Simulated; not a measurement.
# Sb2Cl8PdRb2, a composed functional: a self-consistent calculation at fixed positions

Program: an electronic-structure code (development build), plane waves with its own PAW datasets. The cell is a known structure type with other elements put in, at an estimated volume. It was generated, and needn't be a real material.

## Input

Lengths are in Å, energies in eV and positions fractional. Keys for the starting density, mixing and convergence are left out.

```yaml
crystal:
  lattice:
    - [5.7323, 3.414274, 0.0]
    - [5.7323, -3.414274, 0.0]
    - [3.361832, 0.0, -9.256659]
  atoms:
    - { symbol: Sb, position: [0.1336, 0.1336, 0.6018] }
    - { symbol: Sb, position: [0.8664, 0.8664, 0.3982] }
    - { symbol: Cl, position: [0.9191, 0.9191, 0.691] }
    - { symbol: Cl, position: [0.0809, 0.0809, 0.309] }
    - { symbol: Cl, position: [0.8981, 0.3693, 0.865] }
    - { symbol: Cl, position: [0.6307, 0.1019, 0.135] }
    - { symbol: Cl, position: [0.1019, 0.6307, 0.135] }
    - { symbol: Cl, position: [0.3693, 0.8981, 0.865] }
    - { symbol: Pd, position: [0.0, 0.0, 0.0] }
    - { symbol: Rb, position: [0.3732, 0.3732, 0.8335] }
    - { symbol: Rb, position: [0.6268, 0.6268, 0.1665] }
    - { symbol: Cl, position: [0.3472, 0.3472, 0.499] }
    - { symbol: Cl, position: [0.6528, 0.6528, 0.501] }
kpoints:
  mp_grid: { grid: [3, 3, 2], shift: [0.0, 0.0, 0.5] }
magnetization:
  spin_polarized: false
scf:
  occupations: { method: fermi_dirac, width: 0.0417 }
  lower_state_search: "off"
hamiltonian:
  pseudopotentials: { kind: paw }
  xc: { exchange: r2scan, correlation: pbe }
basis:
  ecutwfc: 500
```

## Result

- Free energy: -35218.9403 eV per cell, -2709.1493 eV per atom (its zero depends on the PAW datasets)
- Energy extrapolated to zero smearing: -35218.9170 eV per cell
- Valence electrons: 122
- k-points at the start of the run: 6
- Spin: not polarised

Electrons near each atom are the smooth valence density's integral over a sphere (radii in Å: Sb 1.40, Cl 1.28, Pd 1.40, Rb 1.40). The spheres may overlap, only waves up to 11 Å⁻¹ are summed, and the values aren't ionic charges.

| Atom | Electrons |
|---|---|
| Sb 1 | 12.99 |
| Sb 2 | 12.99 |
| Cl 3 | 6.33 |
| Cl 4 | 6.33 |
| Cl 5 | 6.29 |
| Cl 6 | 6.29 |
| Cl 7 | 6.29 |
| Cl 8 | 6.29 |
| Pd 9 | 17.45 |
| Rb 10 | 7.47 |
| Rb 11 | 7.47 |
| Cl 12 | 6.31 |
| Cl 13 | 6.31 |

Long-wave Fourier components of the smooth valence density, as its integral over the cell times exp(-iG·r), in electrons:

| h k l | d, Å | Re | Im |
|---|---|---|---|
| 0 0 1 | 9.257 | 2.32 | 0.00 |
| 0 1 0 | 5.768 | 27.6 | 0.00 |
| 1 0 0 | 5.768 | 27.6 | 0.00 |
| 1 1 1 | 5.553 | 28.7 | 0.00 |
| 1 1 0 | 5.388 | 12.1 | 0.00 |
| 0 1 1 | 5.354 | 16.6 | 0.00 |
| 1 0 1 | 5.354 | 16.6 | 0.00 |
| 0 0 2 | 4.628 | 15.3 | 0.00 |
| 0 1 -1 | 4.537 | -12.2 | 0.00 |
| 1 0 -1 | 4.537 | -12.2 | 0.00 |
| 1 1 2 | 4.313 | 0.87 | 0.00 |
| 1 1 -1 | 4.089 | 5.93 | 0.00 |
| 0 1 2 | 3.982 | 6.25 | 0.00 |
| 1 0 2 | 3.982 | 6.25 | 0.00 |

This state isn't known to be the ground state.
